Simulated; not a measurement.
# Br2Pr2O2, HSE06: a self-consistent calculation at fixed positions

Program: an electronic-structure code (development build), plane waves with its own PAW datasets. The cell is a known structure type with other elements put in, at an estimated volume. It was generated, and needn't be a real material.

## Input

Lengths are in Å, energies in eV and positions fractional. Keys for the starting density, mixing and convergence are left out.

```yaml
crystal:
  lattice:
    - [3.938608, 0.0, 0.0]
    - [0.0, 3.938608, 0.0]
    - [0.0, 0.0, 8.646892]
  atoms:
    - { symbol: Br, position: [0.0, 0.5, 0.67], spin: 0.0 }
    - { symbol: Br, position: [0.5, 0.0, 0.33], spin: 0.0 }
    - { symbol: Pr, position: [0.0, 0.5, 0.133], spin: 2.0 }
    - { symbol: Pr, position: [0.5, 0.0, 0.867], spin: 2.0 }
    - { symbol: O, position: [0.0, 0.0, 0.0], spin: 0.0 }
    - { symbol: O, position: [0.5, 0.5, 0.0], spin: 0.0 }
kpoints:
  mp_grid: { grid: [5, 5, 2], shift: [0, 0, 0] }
magnetization:
  spin_polarized: true
scf:
  occupations: { method: fermi_dirac }
hamiltonian:
  pseudopotentials: { kind: paw }
  xc: hse06
basis:
  ecutwfc: 420
```

## Result

- Free energy: -20593.2897 eV per cell, -3432.2150 eV per atom (its zero depends on the PAW datasets)
- Energy extrapolated to zero smearing: -20593.2897 eV per cell
- Valence electrons: 52
- k-points at the start of the run: 12
- Spin: collinear
- Total spin moment of the cell: about 4.0 μB

Electrons near each atom are the smooth valence density's integral over a sphere (radii in Å: Br 1.40, Pr 1.40, O 0.95). The spheres may overlap, only waves up to 11 Å⁻¹ are summed, and the values aren't ionic charges. The spin moments are the program's own, from other spheres that don't overlap.

| Atom | Electrons | Spin moment, μB |
|---|---|---|
| Br 1 | 6.12 | -0.01 |
| Br 2 | 6.12 | -0.01 |
| Pr 3 | 10.49 | 1.89 |
| Pr 4 | 10.49 | 1.89 |
| O 5 | 5.82 | -0.02 |
| O 6 | 5.82 | -0.02 |

Long-wave Fourier components of the smooth valence density, as its integral over the cell times exp(-iG·r), in electrons:

| h k l | d, Å | Re | Im |
|---|---|---|---|
| 0 0 1 | 8.647 | 20.9 | 0.00 |
| 0 0 2 | 4.323 | 4.19 | 0.00 |
| 0 1 1 | 3.584 | 0.00 | 3.54 |
| 0 1 -1 | 3.584 | 0.00 | -3.54 |
| 1 0 1 | 3.584 | 0.00 | -3.54 |
| 1 0 -1 | 3.584 | 0.00 | 3.54 |
| 0 1 2 | 2.912 | 0.00 | 15.3 |
| 0 1 -2 | 2.912 | 0.00 | -15.3 |
| 1 0 2 | 2.912 | 0.00 | -15.3 |
| 1 0 -2 | 2.912 | 0.00 | 15.3 |
| 0 0 3 | 2.882 | 5.56 | 0.00 |
| 1 1 0 | 2.785 | -6.26 | 0.00 |
| 1 -1 0 | 2.785 | -6.26 | 0.00 |
| 1 1 1 | 2.651 | 4.20 | 0.00 |

This state isn't known to be the ground state. A hybrid can settle in a wrong state on a partly filled d or f shell, so these values are doubtful.
